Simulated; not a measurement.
# Sr2Sn2, PBE: a self-consistent calculation at fixed positions

Program: an electronic-structure code (development build), plane waves with its own PAW datasets. The cell matches entry 2310469 of the Crystallography Open Database, at 1.044 times its volume per atom.

## Input

Lengths are in Å, energies in eV and positions fractional. Keys for the starting density, mixing and convergence are left out.

```yaml
crystal:
  lattice:
    - [5.106528, 0.0, 0.0]
    - [2.553264, -6.087655, 0.0]
    - [0.0, 0.0, -4.558639]
  atoms:
    - { symbol: Sr, position: [0.132, 0.736, 0.75] }
    - { symbol: Sr, position: [0.868, 0.264, 0.25] }
    - { symbol: Sn, position: [0.422, 0.156, 0.75] }
    - { symbol: Sn, position: [0.578, 0.844, 0.25] }
kpoints:
  mp_grid: { grid: [4, 3, 4], shift: [0.5, 0.0, 0.5] }
magnetization:
  spin_polarized: false
scf:
  occupations: { method: fermi_dirac }
  lower_state_search: "off"
hamiltonian:
  pseudopotentials: { kind: paw }
  xc: pbe
basis:
  ecutwfc: 420
```

## Result

- Free energy: -19139.6516 eV per cell, -4784.9129 eV per atom (its zero depends on the PAW datasets)
- Energy extrapolated to zero smearing: -19139.6219 eV per cell
- Valence electrons: 48
- k-points at the start of the run: 12
- Spin: not polarised

Electrons near each atom are the smooth valence density's integral over a sphere (radii in Å: Sr 1.40, Sn 1.40). The spheres may overlap, only waves up to 11 Å⁻¹ are summed, and the values aren't ionic charges.

| Atom | Electrons |
|---|---|
| Sr 1 | 8.01 |
| Sr 2 | 8.01 |
| Sn 3 | 12.28 |
| Sn 4 | 12.28 |

Long-wave Fourier components of the smooth valence density, as its integral over the cell times exp(-iG·r), in electrons:

| h k l | d, Å | Re | Im |
|---|---|---|---|
| 0 1 0 | 6.088 | 12.1 | 0.00 |
| 1 0 0 | 4.709 | -10.1 | 0.00 |
| 1 1 0 | 4.709 | -10.1 | 0.00 |
| 0 1 1 | 3.649 | 4.75 | 0.00 |
| 0 1 -1 | 3.649 | -4.75 | 0.00 |
| 1 0 1 | 3.275 | 15.8 | 0.00 |
| 1 0 -1 | 3.275 | -15.8 | 0.00 |
| 1 1 1 | 3.275 | -15.8 | 0.00 |
| 1 1 -1 | 3.275 | 15.8 | 0.00 |
| 1 2 0 | 3.177 | -9.47 | 0.00 |
| 1 -1 0 | 3.177 | -9.47 | 0.00 |
| 0 2 0 | 3.044 | -15.7 | 0.00 |
| 1 2 1 | 2.607 | -18.7 | 0.00 |
| 1 2 -1 | 2.607 | 18.7 | 0.00 |

This state isn't known to be the ground state.
